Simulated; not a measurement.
# VPd2, a composed functional: a self-consistent calculation at fixed positions

Program: an electronic-structure code (development build), plane waves with its own PAW datasets. The cell is strained, with displaced atoms. It was generated, and needn't be a real material.

## Input

Lengths are in Å, energies in eV and positions fractional. Keys for the starting density, mixing and convergence are left out.

```yaml
crystal:
  lattice:
    - [0.067148, 0.066145, 3.772917]
    - [2.841422, 0.028206, 0.049229]
    - [1.429446, 4.050031, -1.789104]
  atoms:
    - { symbol: V, position: [0.037935, 0.944342, 0.015304] }
    - { symbol: Pd, position: [0.465383, 0.596985, 0.723031] }
    - { symbol: Pd, position: [0.666877, 0.30149, 0.268756] }
kpoints:
  mp_grid: { grid: [5, 7, 5], shift: [0.5, 0.5, 0.0] }
magnetization:
  spin_polarized: false
scf:
  occupations: { method: gaussian, width: 0.0215 }
  lower_state_search: "off"
hamiltonian:
  pseudopotentials: { kind: paw }
  xc: { exchange: r2scan, correlation: pbesol }
basis:
  ecutwfc: 500
```

## Result

- Free energy: -16907.7426 eV per cell, -5635.9142 eV per atom (its zero depends on the PAW datasets)
- Energy extrapolated to zero smearing: -16907.7423 eV per cell
- Valence electrons: 49
- k-points at the start of the run: 88
- Spin: not polarised

Electrons near each atom are the smooth valence density's integral over a sphere (radii in Å: V 1.40, Pd 1.40). The spheres may overlap, only waves up to 11 Å⁻¹ are summed, and the values aren't ionic charges.

| Atom | Electrons |
|---|---|
| V 1 | 12.35 |
| Pd 2 | 17.75 |
| Pd 3 | 17.77 |

Long-wave Fourier components of the smooth valence density, as the integral over the cell of the density times exp(-iG·r), in electrons:

| h k l | d, Å | Re | Im |
|---|---|---|---|
| 0 0 1 | 4.066 | 5.89 | -1.06 |
| 1 0 0 | 3.466 | -10.2 | 6.27 |
| 1 0 -1 | 3.375 | -1.90 | 3.85 |
| 0 1 1 | 2.697 | -6.79 | -3.19 |
| 0 1 0 | 2.665 | -4.91 | -1.38 |
| 1 1 0 | 2.307 | 23.6 | -0.92 |
| 1 0 1 | 2.238 | 17.2 | -6.71 |
| 1 -1 -1 | 2.231 | 17.9 | -14.7 |
| 1 0 -2 | 2.165 | 20.1 | -7.31 |
| 1 1 1 | 2.039 | 8.15 | -0.07 |
| 0 0 2 | 2.033 | -8.86 | -1.88 |
| 0 1 2 | 1.980 | 16.4 | 5.10 |
| 1 1 -1 | 1.975 | -0.61 | 1.91 |
| 1 -1 0 | 1.961 | 4.72 | -3.17 |

This state isn't known to be the ground state.
